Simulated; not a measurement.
# OCdCl3, PBEsol with spin-orbit coupling: a self-consistent calculation at fixed positions

Program: an electronic-structure code (development build), plane waves with its own PAW datasets. The cell is a known structure type with other elements put in, at an estimated volume. It was generated, and needn't be a real material.

## Input

Lengths are in Å, energies in eV and positions fractional. Keys for the starting density, mixing and convergence are left out.

```yaml
crystal:
  lattice:
    - [4.765727, 0.0, 0.0]
    - [0.0, 4.765727, 0.0]
    - [0.0, 0.0, 4.765727]
  atoms:
    - { symbol: O, position: [0.0, 0.0, 0.0] }
    - { symbol: Cd, position: [0.5, 0.5, 0.5] }
    - { symbol: Cl, position: [0.0, 0.5, 0.5] }
    - { symbol: Cl, position: [0.5, 0.0, 0.5] }
    - { symbol: Cl, position: [0.5, 0.5, 0.0] }
kpoints:
  mp_grid: { grid: [4, 4, 4], shift: [0.5, 0.5, 0.5] }
magnetization:
  noncollinear: true
  spin_orbit: true
scf:
  occupations: { method: gaussian, width: 0.0111 }
hamiltonian:
  pseudopotentials: { kind: paw_fr }
  xc: pbesol
basis:
  ecutwfc: 420
```

## Result

- Free energy: -11924.3062 eV per cell, -2384.8612 eV per atom (its zero depends on the PAW datasets)
- Energy extrapolated to zero smearing: -11924.3050 eV per cell
- Valence electrons: 47
- k-points at the start of the run: 4
- Spin: spinor wavefunctions, with every site's spin moment under 0.01 μB

Electrons near each atom are the smooth valence density's integral over a sphere (radii in Å: O 0.95, Cd 1.40, Cl 1.28). The spheres may overlap, only waves up to 11 Å⁻¹ are summed, and the values aren't ionic charges.

| Atom | Electrons |
|---|---|
| O 1 | 5.05 |
| Cd 2 | 19.09 |
| Cl 3 | 6.19 |
| Cl 4 | 6.19 |
| Cl 5 | 6.19 |

Long-wave Fourier components of the smooth valence density, as its integral over the cell times exp(-iG·r), in electrons:

| h k l | d, Å | Re | Im |
|---|---|---|---|
| 0 0 1 | 4.766 | -16.5 | 0.00 |
| 0 1 0 | 4.766 | -16.5 | 0.00 |
| 1 0 0 | 4.766 | -16.5 | 0.00 |
| 0 1 1 | 3.370 | 14.8 | 0.00 |
| 0 1 -1 | 3.370 | 14.8 | 0.00 |
| 1 0 1 | 3.370 | 14.8 | 0.00 |
| 1 0 -1 | 3.370 | 14.8 | 0.00 |
| 1 1 0 | 3.370 | 14.8 | 0.00 |
| 1 -1 0 | 3.370 | 14.8 | 0.00 |
| 1 1 1 | 2.752 | 0.39 | 0.00 |
| 1 1 -1 | 2.752 | 0.39 | 0.00 |
| 1 -1 1 | 2.752 | 0.39 | 0.00 |
| 1 -1 -1 | 2.752 | 0.39 | 0.00 |
| 0 0 2 | 2.383 | 21.5 | 0.00 |

A later search on this cell and these settings reached a state 259 meV per atom lower, so the state above isn't the ground state.
